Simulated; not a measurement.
# O6Ba2MoCo, r2SCAN: a self-consistent calculation at fixed positions

Program: an electronic-structure code (development build), plane waves with its own PAW datasets. The cell is a slab in vacuum. It was generated, and needn't be a real material.

## Input

Lengths are in Å, energies in eV and positions fractional. Keys for the starting density, mixing and convergence are left out.

```yaml
crystal:
  lattice:
    - [5.824023, 0.0, 0.0]
    - [2.925406, 5.057656, 0.0]
    - [0.0, 0.0, 21.01269048]
  atoms:
    - { symbol: O, position: [0.283336, 0.374322, 0.41107587] }
    - { symbol: O, position: [0.867853, 0.518264, 0.52577175] }
    - { symbol: O, position: [0.898713, 0.992091, 0.52546794] }
    - { symbol: O, position: [0.333553, 0.808467, 0.40451745] }
    - { symbol: O, position: [0.490033, 0.932548, 0.5308243] }
    - { symbol: O, position: [0.748594, 0.32083, 0.41957268] }
    - { symbol: Ba, position: [0.46284, 0.449406, 0.52466241] }
    - { symbol: Ba, position: [0.780749, 0.833315, 0.42256435] }
    - { symbol: Mo, position: [0.791438, 0.791484, 0.59548255], spin: 2.0 }
    - { symbol: Co, position: [0.114246, 0.114585, 0.46711552], spin: 3.0 }
kpoints:
  mp_grid: { grid: [4, 4, 1], shift: [0.0, 0.0, 0.0] }
magnetization:
  spin_polarized: true
scf:
  occupations: { method: fermi_dirac }
hamiltonian:
  pseudopotentials: { kind: paw }
  xc: r2scan
efield:
  axis: 3
  dipole_correction: true
basis:
  ecutwfc: 500
```

## Result

- Free energy: -25433.0171 eV per cell, -2543.3017 eV per atom (its zero depends on the PAW datasets)
- Energy extrapolated to zero smearing: -25432.9897 eV per cell
- Valence electrons: 87
- k-points at the start of the run: 10
- Spin: collinear
- Total spin moment of the cell: about 8.9 μB

Electrons near each atom are the smooth valence density's integral over a sphere (radii in Å: O 0.95, Ba 1.40, Mo 1.40, Co 1.39). The spheres may overlap, only waves up to 11 Å⁻¹ are summed, and the values aren't ionic charges. The spin moments are the program's own, from other spheres that don't overlap.

| Atom | Electrons | Spin moment, μB |
|---|---|---|
| O 1 | 5.33 | 1.02 |
| O 2 | 5.59 | 0.01 |
| O 3 | 5.62 | 0.03 |
| O 4 | 5.37 | 0.93 |
| O 5 | 5.60 | 0.08 |
| O 6 | 5.44 | 0.76 |
| Ba 7 | 7.39 | 0.01 |
| Ba 8 | 7.37 | 0.01 |
| Mo 9 | 12.47 | 1.51 |
| Co 10 | 16.01 | 2.75 |

Long-wave Fourier components of the smooth valence density, as its integral over the cell times exp(-iG·r), in electrons:

| h k l | d, Å | Re | Im |
|---|---|---|---|
| 0 0 1 | 21.013 | -79.0 | -5.20 |
| 0 0 2 | 10.506 | 58.1 | 8.97 |
| 0 0 3 | 7.004 | -31.7 | -10.1 |
| 0 0 4 | 5.253 | 8.16 | 8.05 |
| 0 1 0 | 5.058 | 11.9 | 3.68 |
| 1 1 0 | 5.053 | -6.22 | -6.52 |
| 1 0 0 | 5.041 | 7.63 | 7.95 |
| 0 1 1 | 4.917 | -18.5 | -1.57 |
| 0 1 -1 | 4.917 | -4.07 | -1.69 |
| 1 1 1 | 4.913 | -0.36 | 0.83 |
| 1 1 -1 | 4.913 | 9.83 | 13.8 |
| 1 0 1 | 4.902 | -16.3 | -6.13 |
| 1 0 -1 | 4.902 | 1.23 | -6.62 |
| 0 1 2 | 4.557 | 22.0 | -2.97 |

This state isn't known to be the ground state.
